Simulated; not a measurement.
# S4Nb2Na2, PBE: a self-consistent calculation at fixed positions

Program: an electronic-structure code (development build), plane waves with its own PAW datasets. The cell is strained, with displaced atoms. It was generated, and needn't be a real material.

## Input

Lengths are in Å, energies in eV and positions fractional. Keys for the starting density, mixing and convergence are left out.

```yaml
crystal:
  lattice:
    - [1.69506, 2.881797, -0.001879]
    - [-1.646221, 2.8536, 0.029447]
    - [-0.135131, 0.068658, 14.27038]
  atoms:
    - { symbol: S, position: [0.391348, 0.291465, 0.131519] }
    - { symbol: S, position: [0.692395, 0.615062, 0.631337] }
    - { symbol: S, position: [0.367642, 0.288036, 0.353489] }
    - { symbol: S, position: [0.614537, 0.783324, 0.847074] }
    - { symbol: Nb, position: [0.977719, 0.043674, 0.260785] }
    - { symbol: Nb, position: [0.090308, 0.869381, 0.751765] }
    - { symbol: Na, position: [0.004379, 0.985874, 0.001241] }
    - { symbol: Na, position: [0.121976, 0.967074, 0.50358] }
kpoints:
  mp_grid: { grid: [6, 6, 2], shift: [0.0, 0.5, 0.0] }
magnetization:
  spin_polarized: false
scf:
  occupations: { method: fermi_dirac }
  lower_state_search: "off"
hamiltonian:
  pseudopotentials: { kind: paw }
  xc: pbe
basis:
  ecutwfc: 420
```

## Result

- Free energy: -15691.2900 eV per cell, -1961.4113 eV per atom (its zero depends on the PAW datasets)
- Energy extrapolated to zero smearing: -15691.2591 eV per cell
- Valence electrons: 68
- k-points at the start of the run: 36
- Spin: not polarised

Electrons near each atom are the smooth valence density's integral over a sphere (radii in Å: S 1.32, Nb 1.40, Na 1.40). The spheres may overlap, only waves up to 11 Å⁻¹ are summed, and the values aren't ionic charges.

| Atom | Electrons |
|---|---|
| S 1 | 5.41 |
| S 2 | 5.50 |
| S 3 | 5.83 |
| S 4 | 5.91 |
| Nb 5 | 11.65 |
| Nb 6 | 11.84 |
| Na 7 | 8.41 |
| Na 8 | 8.48 |

Long-wave Fourier components of the smooth valence density, as the integral over the cell of the density times exp(-iG·r), in electrons:

| h k l | d, Å | Re | Im |
|---|---|---|---|
| 0 0 1 | 14.268 | -0.91 | 0.28 |
| 0 0 2 | 7.134 | -10.1 | 0.74 |
| 0 0 3 | 4.756 | 1.49 | -0.37 |
| 0 0 4 | 3.567 | 17.5 | -6.31 |
| 1 0 0 | 2.908 | 16.8 | -6.78 |
| 1 1 0 | 2.867 | 19.5 | -1.86 |
| 0 1 0 | 2.865 | 21.0 | 4.22 |
| 1 0 -1 | 2.856 | 1.77 | 4.02 |
| 0 0 5 | 2.854 | -1.27 | 0.84 |
| 1 0 1 | 2.843 | -0.34 | 3.40 |
| 0 1 1 | 2.821 | -11.8 | -2.06 |
| 1 1 1 | 2.817 | 3.84 | 4.42 |
| 1 1 -1 | 2.806 | -3.32 | 5.28 |
| 0 1 -1 | 2.798 | 13.9 | 1.21 |

This state isn't known to be the ground state.
